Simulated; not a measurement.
# Sc5Pd4Si6, PBE: a self-consistent calculation at fixed positions

Program: an electronic-structure code (development build), plane waves with its own PAW datasets. The cell is strained, with displaced atoms. It was generated, and needn't be a real material.

## Input

Lengths are in Å, energies in eV and positions fractional. Keys for the starting density, mixing and convergence are left out.

```yaml
crystal:
  lattice:
    - [-1.759457, 5.005628, 6.68516]
    - [3.950992, 0.008018, 0.124812]
    - [1.77853, 4.916699, -6.615467]
  atoms:
    - { symbol: Sc, position: [0.995976, 0.981167, 0.999915] }
    - { symbol: Sc, position: [0.276811, 0.286163, 0.748185] }
    - { symbol: Sc, position: [0.736704, 0.732001, 0.272175] }
    - { symbol: Sc, position: [0.667718, 0.48221, 0.6678] }
    - { symbol: Sc, position: [0.351115, 0.464953, 0.324656] }
    - { symbol: Pd, position: [0.439933, 0.137498, 0.0992] }
    - { symbol: Pd, position: [0.901443, 0.140707, 0.573104] }
    - { symbol: Pd, position: [0.564569, 0.835136, 0.890038] }
    - { symbol: Pd, position: [0.101289, 0.801781, 0.445596] }
    - { symbol: Si, position: [0.717023, 0.327769, 0.022727] }
    - { symbol: Si, position: [0.981371, 0.368499, 0.256797] }
    - { symbol: Si, position: [0.282399, 0.662821, 0.985377] }
    - { symbol: Si, position: [0.015536, 0.66225, 0.702107] }
    - { symbol: Si, position: [0.404027, 0.91092, 0.595204] }
    - { symbol: Si, position: [0.585977, 0.130293, 0.396013] }
kpoints:
  mp_grid: { grid: [3, 5, 3], shift: [0.0, 0.0, 0.5] }
magnetization:
  spin_polarized: false
scf:
  occupations: { method: fermi_dirac }
  lower_state_search: "off"
hamiltonian:
  pseudopotentials: { kind: paw }
  xc: pbe
basis:
  ecutwfc: 420
```

## Result

- Free energy: -42397.7973 eV per cell, -2826.5198 eV per atom (its zero depends on the PAW datasets)
- Energy extrapolated to zero smearing: -42397.7092 eV per cell
- Valence electrons: 151
- k-points at the start of the run: 23
- Spin: not polarised

Electrons near each atom are the smooth valence density's integral over a sphere (radii in Å: Sc 1.40, Pd 1.40, Si 1.40). The spheres may overlap, only waves up to 11 Å⁻¹ are summed, and the values aren't ionic charges.

| Atom | Electrons |
|---|---|
| Sc 1 | 9.34 |
| Sc 2 | 9.64 |
| Sc 3 | 9.63 |
| Sc 4 | 9.52 |
| Sc 5 | 9.63 |
| Pd 6 | 17.61 |
| Pd 7 | 17.53 |
| Pd 8 | 17.53 |
| Pd 9 | 17.46 |
| Si 10 | 3.56 |
| Si 11 | 3.41 |
| Si 12 | 3.58 |
| Si 13 | 3.72 |
| Si 14 | 3.58 |
| Si 15 | 3.67 |

Long-wave Fourier components of the smooth valence density, as its integral over the cell times exp(-iG·r), in electrons:

| h k l | d, Å | Re | Im |
|---|---|---|---|
| 1 0 0 | 8.029 | -7.64 | 1.10 |
| 0 0 1 | 7.922 | -5.22 | 2.13 |
| 1 0 -1 | 6.702 | -24.8 | -1.65 |
| 1 0 1 | 4.961 | -36.9 | 0.37 |
| 2 0 -1 | 4.096 | 5.14 | 1.67 |
| 1 0 -2 | 4.053 | 9.40 | 2.16 |
| 2 0 0 | 4.014 | 16.7 | 1.93 |
| 0 0 2 | 3.961 | 11.6 | -1.30 |
| 0 1 0 | 3.850 | 17.6 | 2.06 |
| 1 -1 -1 | 3.723 | 15.5 | 0.17 |
| 0 1 1 | 3.670 | 16.4 | 0.15 |
| 1 -1 0 | 3.662 | 12.9 | -1.90 |
| 2 0 -2 | 3.351 | 1.70 | -0.92 |
| 1 1 0 | 3.308 | 2.01 | 5.75 |

This state isn't known to be the ground state.
